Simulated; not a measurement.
# Co2O6Sb2, a composed functional: a self-consistent calculation at fixed positions

Program: an electronic-structure code (development build), plane waves with its own PAW datasets. The cell is a known structure type with other elements put in, at an estimated volume. It was generated, and needn't be a real material.

## Input

Lengths are in Å, energies in eV and positions fractional. Keys for the starting density, mixing and convergence are left out.

```yaml
crystal:
  lattice:
    - [2.76293632, 4.78553947, 0.0]
    - [-2.76293632, 4.78553947, 0.0]
    - [0.0, -3.19035998, 4.95905155]
  symmetry: { detect: false, time_reversal: true }
  atoms:
    - { symbol: Co, position: [4.0e-05, 4.0e-05, 0.00012], spin: 3.0 }
    - { symbol: Co, position: [0.50004, 0.50004, 0.50012], spin: 3.0 }
    - { symbol: O, position: [0.1119, 0.35882, 0.1917] }
    - { symbol: O, position: [0.72098, 0.1119, 0.1917] }
    - { symbol: O, position: [0.35882, 0.72098, 0.1917] }
    - { symbol: O, position: [0.22098, 0.85882, 0.6917] }
    - { symbol: O, position: [0.85882, 0.6119, 0.6917] }
    - { symbol: O, position: [0.6119, 0.22098, 0.6917] }
    - { symbol: Sb, position: [0.2804, 0.2804, 0.8412] }
    - { symbol: Sb, position: [0.7804, 0.7804, 0.3412] }
kpoints:
  mp_grid: { grid: [4, 4, 4], shift: [0.0, 0.0, 0.0] }
magnetization:
  spin_polarized: true
scf:
  occupations: { method: fermi_dirac }
  lower_state_search: standard
hamiltonian:
  pseudopotentials: { kind: paw }
  xc:
    exchange: { pbe: { weight: 1.0, kappa: 0.979, mu: 0.2348 } }
    correlation: { pbe: 1.0 }
basis:
  ecutwfc: 420
```

## Result

- Free energy: -26679.7453 eV per cell, -2667.9745 eV per atom (its zero depends on the PAW datasets)
- Energy extrapolated to zero smearing: -26679.6252 eV per cell
- Valence electrons: 100
- k-points at the start of the run: 36
- Spin: collinear
- Total spin moment of the cell: about 0.0 μB

Electrons near each atom are the smooth valence density's integral over a sphere (radii in Å: Co 1.39, O 0.95, Sb 1.40). The spheres may overlap, only waves up to 11 Å⁻¹ are summed, and the values aren't ionic charges. The spin moments are the program's own, from other spheres that don't overlap.

| Atom | Electrons | Spin moment, μB |
|---|---|---|
| Co 1 | 16.43 | 2.38 |
| Co 2 | 16.43 | -2.38 |
| O 3 | 5.59 | 0.05 |
| O 4 | 5.59 | 0.05 |
| O 5 | 5.59 | 0.05 |
| O 6 | 5.59 | -0.05 |
| O 7 | 5.59 | -0.05 |
| O 8 | 5.59 | -0.05 |
| Sb 9 | 12.86 | 0.00 |
| Sb 10 | 12.86 | 0.00 |

Long-wave Fourier components of the smooth valence density, as its integral over the cell times exp(-iG·r), in electrons:

| h k l | d, Å | Re | Im |
|---|---|---|---|
| 0 1 -1 | 4.025 | 12.3 | -9.99 |
| 1 0 -1 | 4.025 | 12.3 | -9.99 |
| 1 1 0 | 4.025 | 12.3 | 9.99 |
| 0 1 1 | 2.937 | 33.2 | -12.9 |
| 1 0 1 | 2.937 | 33.2 | -12.9 |
| 1 1 -2 | 2.937 | 33.2 | 12.9 |
| 1 -1 0 | 2.763 | 28.3 | 0.00 |
| 1 2 -1 | 2.763 | 28.3 | 0.00 |
| 2 1 -1 | 2.763 | 28.3 | 0.00 |
| 0 0 2 | 2.479 | -0.85 | -1.86 |
| 1 -1 1 | 2.414 | 16.8 | 6.48 |
| 1 -1 -1 | 2.414 | -16.8 | 6.48 |
| 1 2 -2 | 2.414 | -16.8 | 6.48 |
| 2 1 -2 | 2.414 | 16.8 | -6.48 |

This state isn't known to be the ground state.
